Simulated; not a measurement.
# Cu3V2O8, PBE +U: a self-consistent calculation at fixed positions

Program: an electronic-structure code (development build), plane waves with its own PAW datasets. The cell matches entry 9011233 of the Crystallography Open Database, at 0.987 times its volume per atom.

## Input

Lengths are in Å, energies in eV and positions fractional. Keys for the starting density, mixing and convergence are left out.

```yaml
crystal:
  lattice:
    - [5.17361171, 0.0, 0.0]
    - [1.99046645, 4.94646466, 0.0]
    - [0.1480792, 2.41738899, 6.00711481]
  atoms:
    - { symbol: Cu, position: [0.0, 0.0, 0.0], spin: 1.0 }
    - { symbol: Cu, position: [0.2859, 0.21618, 0.31047], spin: 1.0 }
    - { symbol: Cu, position: [0.7141, 0.78382, 0.68953], spin: 1.0 }
    - { symbol: V, position: [0.3712, 0.3538, 0.78267], spin: 2.0 }
    - { symbol: V, position: [0.6288, 0.6462, 0.21733], spin: 2.0 }
    - { symbol: O, position: [0.8601, 0.313, 0.3408] }
    - { symbol: O, position: [0.1399, 0.687, 0.6592] }
    - { symbol: O, position: [0.31, 0.6289, 0.1652] }
    - { symbol: O, position: [0.69, 0.3711, 0.8348] }
    - { symbol: O, position: [0.2365, 0.1929, 0.0267] }
    - { symbol: O, position: [0.7635, 0.8071, 0.9733] }
    - { symbol: O, position: [0.386, 0.1686, 0.607] }
    - { symbol: O, position: [0.614, 0.8314, 0.393] }
kpoints:
  mp_grid: { grid: [4, 4, 3], shift: [0.5, 0.5, 0.5] }
magnetization:
  spin_polarized: true
scf:
  occupations: { method: fermi_dirac }
hamiltonian:
  pseudopotentials: { kind: paw }
  xc: pbe
  hubbard:
    projectors: all-electron-ortho-atomic
    sites:
      - { species: Cu, l: d, u: 6.33, j: 0.83 }
      - { species: V, l: d, u: 4.04, j: 0.51 }
basis:
  ecutwfc: 420
```

## Result

- Free energy: -30228.8028 eV per cell, -2325.2925 eV per atom (its zero depends on the PAW datasets)
- Energy extrapolated to zero smearing: -30228.8025 eV per cell
- Valence electrons: 131
- k-points at the start of the run: 24
- Spin: collinear
- Total spin moment of the cell: about 1.0 μB

Electrons near each atom are the smooth valence density's integral over a sphere (radii in Å: Cu 1.40, V 1.40, O 0.95). The spheres may overlap, only waves up to 11 Å⁻¹ are summed, and the values aren't ionic charges. The spin moments are the program's own, from other spheres that don't overlap.

| Atom | Electrons | Spin moment, μB |
|---|---|---|
| Cu 1 | 19.00 | -0.63 |
| Cu 2 | 18.92 | 0.67 |
| Cu 3 | 18.92 | 0.67 |
| V 4 | 14.73 | 0.01 |
| V 5 | 14.73 | 0.01 |
| O 6 | 5.74 | 0.03 |
| O 7 | 5.74 | 0.03 |
| O 8 | 5.73 | -0.03 |
| O 9 | 5.73 | -0.03 |
| O 10 | 5.78 | 0.00 |
| O 11 | 5.78 | 0.00 |
| O 12 | 5.76 | 0.10 |
| O 13 | 5.76 | 0.10 |

Long-wave Fourier components of the smooth valence density, as the integral over the cell of the density times exp(-iG·r), in electrons:

| h k l | d, Å | Re | Im |
|---|---|---|---|
| 0 0 1 | 6.007 | 10.9 | 0.00 |
| 1 0 0 | 4.761 | -9.34 | 0.00 |
| 0 1 0 | 4.589 | 8.61 | 0.00 |
| 0 1 1 | 4.559 | -2.17 | 0.00 |
| 1 1 0 | 4.232 | -24.0 | 0.00 |
| 1 0 -1 | 3.984 | 31.7 | 0.00 |
| 1 1 1 | 3.913 | 2.50 | 0.00 |
| 1 0 1 | 3.521 | 2.61 | 0.00 |
| 1 1 -1 | 3.134 | 47.9 | 0.00 |
| 0 1 -1 | 3.127 | 20.1 | 0.00 |
| 0 1 2 | 3.098 | 55.7 | 0.00 |
| 0 0 2 | 3.004 | -19.0 | 0.00 |
| 1 -1 -1 | 2.897 | 13.0 | 0.00 |
| 1 -1 0 | 2.802 | 52.8 | 0.00 |

This state isn't known to be the ground state.
